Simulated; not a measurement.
# Ta2Sb6Fe2, PBE: a self-consistent calculation at fixed positions

Program: an electronic-structure code (development build), plane waves with its own PAW datasets. The cell is a known structure type with other elements put in, at an estimated volume. It was generated, and needn't be a real material.

## Input

Lengths are in Å, energies in eV and positions fractional. Keys for the starting density, mixing and convergence are left out.

```yaml
crystal:
  lattice:
    - [7.061235, 0.0, 0.0]
    - [0.0, 3.455782, 0.0]
    - [-3.118221, 0.0, 8.974489]
  atoms:
    - { symbol: Ta, position: [0.3339, 0.3443, 0.30055] }
    - { symbol: Ta, position: [0.6661, 0.8443, 0.69945] }
    - { symbol: Sb, position: [0.9392, 0.362, 0.1864] }
    - { symbol: Sb, position: [0.0608, 0.862, 0.8136] }
    - { symbol: Sb, position: [0.4835, 0.863, 0.1588] }
    - { symbol: Sb, position: [0.5165, 0.363, 0.8412] }
    - { symbol: Sb, position: [0.7177, 0.367, 0.497] }
    - { symbol: Sb, position: [0.2823, 0.867, 0.503] }
    - { symbol: Fe, position: [0.1151, 0.863, 0.0891] }
    - { symbol: Fe, position: [0.8849, 0.363, 0.9109] }
kpoints:
  mp_grid: { grid: [3, 5, 2], shift: [0.0, 0.0, 0.5] }
magnetization:
  spin_polarized: false
scf:
  occupations: { method: fermi_dirac, width: 0.0134 }
  lower_state_search: "off"
hamiltonian:
  pseudopotentials: { kind: paw }
  xc: pbe
basis:
  ecutwfc: 420
```

## Result

- Free energy: -67727.7480 eV per cell, -6772.7748 eV per atom (its zero depends on the PAW datasets)
- Energy extrapolated to zero smearing: -67727.7420 eV per cell
- Valence electrons: 148
- k-points at the start of the run: 9
- Spin: not polarised

Electrons near each atom are the smooth valence density's integral over a sphere (radii in Å: Ta 1.40, Sb 1.40, Fe 1.40). The spheres may overlap, only waves up to 11 Å⁻¹ are summed, and the values aren't ionic charges.

| Atom | Electrons |
|---|---|
| Ta 1 | 11.61 |
| Ta 2 | 11.61 |
| Sb 3 | 13.35 |
| Sb 4 | 13.35 |
| Sb 5 | 13.34 |
| Sb 6 | 13.34 |
| Sb 7 | 13.26 |
| Sb 8 | 13.26 |
| Fe 9 | 16.18 |
| Fe 10 | 16.18 |

Long-wave Fourier components of the smooth valence density, as its integral over the cell times exp(-iG·r), in electrons:

| h k l | d, Å | Re | Im |
|---|---|---|---|
| 0 0 1 | 8.975 | 16.6 | 0.00 |
| 1 0 0 | 6.670 | 3.91 | 0.00 |
| 1 0 -1 | 6.465 | 44.2 | 0.00 |
| 1 0 1 | 4.670 | 1.97 | 0.00 |
| 0 0 2 | 4.487 | -5.78 | 0.00 |
| 1 0 -2 | 4.463 | 9.98 | 0.00 |
| 2 0 -1 | 3.527 | 23.9 | 0.00 |
| 2 0 0 | 3.335 | 10.7 | 0.00 |
| 1 0 2 | 3.260 | 1.13 | 0.00 |
| 2 0 -2 | 3.232 | -11.8 | 0.00 |
| 0 1 1 | 3.225 | -3.18 | 0.44 |
| 0 1 -1 | 3.225 | 3.18 | -0.44 |
| 1 0 -3 | 3.142 | 8.53 | 0.00 |
| 1 1 0 | 3.068 | 21.7 | -21.0 |

This state isn't known to be the ground state.
